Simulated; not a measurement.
# Sr2Cl4, PBE: a self-consistent calculation at fixed positions

Program: an electronic-structure code (development build), plane waves with its own PAW datasets. The cell is strained, with displaced atoms. It was generated, and needn't be a real material.

## Input

Lengths are in Å, energies in eV and positions fractional. Keys for the starting density, mixing and convergence are left out.

```yaml
crystal:
  lattice:
    - [-6.935932, 3.460915, 3.50413]
    - [3.467616, 0.025005, 3.478426]
    - [3.498992, 3.529338, -0.006371]
  atoms:
    - { symbol: Sr, position: [0.00565, 0.027714, 0.048791] }
    - { symbol: Sr, position: [0.466204, 0.463669, 0.517848] }
    - { symbol: Cl, position: [0.076157, 0.368795, 0.416751] }
    - { symbol: Cl, position: [0.650723, 0.878004, 0.884832] }
    - { symbol: Cl, position: [0.364664, 0.120694, 0.126112] }
    - { symbol: Cl, position: [0.893141, 0.574111, 0.618956] }
kpoints:
  mp_grid: { grid: [3, 4, 4], shift: [0.5, 0.0, 0.5] }
magnetization:
  spin_polarized: false
scf:
  occupations: { method: fermi_dirac }
  lower_state_search: "off"
hamiltonian:
  pseudopotentials: { kind: paw }
  xc: pbe
basis:
  ecutwfc: 420
```

## Result

- Free energy: -11420.2451 eV per cell, -1903.3742 eV per atom (its zero depends on the PAW datasets)
- Energy extrapolated to zero smearing: -11420.2451 eV per cell
- Valence electrons: 48
- k-points at the start of the run: 24
- Spin: not polarised

Electrons near each atom are the smooth valence density's integral over a sphere (radii in Å: Sr 1.40, Cl 1.28). The spheres may overlap, only waves up to 11 Å⁻¹ are summed, and the values aren't ionic charges.

| Atom | Electrons |
|---|---|
| Sr 1 | 8.08 |
| Sr 2 | 7.93 |
| Cl 3 | 6.30 |
| Cl 4 | 6.24 |
| Cl 5 | 6.28 |
| Cl 6 | 6.31 |

Long-wave Fourier components of the smooth valence density, as its integral over the cell times exp(-iG·r), in electrons:

| h k l | d, Å | Re | Im |
|---|---|---|---|
| 1 0 0 | 8.037 | 3.06 | -0.58 |
| 0 0 1 | 4.239 | -0.97 | -0.53 |
| 1 -1 -1 | 4.206 | 4.18 | 1.93 |
| 0 1 0 | 4.194 | -0.54 | -3.94 |
| 1 0 -1 | 4.052 | 9.22 | 2.88 |
| 0 1 1 | 4.042 | 14.8 | -1.98 |
| 2 0 0 | 4.019 | 13.4 | 2.98 |
| 1 -1 0 | 4.004 | 9.68 | 0.98 |
| 1 0 1 | 3.506 | -6.63 | -0.44 |
| 1 1 0 | 3.486 | -6.58 | -0.77 |
| 2 -1 -1 | 3.475 | -4.81 | 3.60 |
| 1 1 1 | 3.213 | -0.79 | -2.75 |
| 2 0 -1 | 3.209 | -4.20 | -0.54 |
| 2 -1 0 | 3.180 | -4.52 | 0.12 |

This state isn't known to be the ground state.
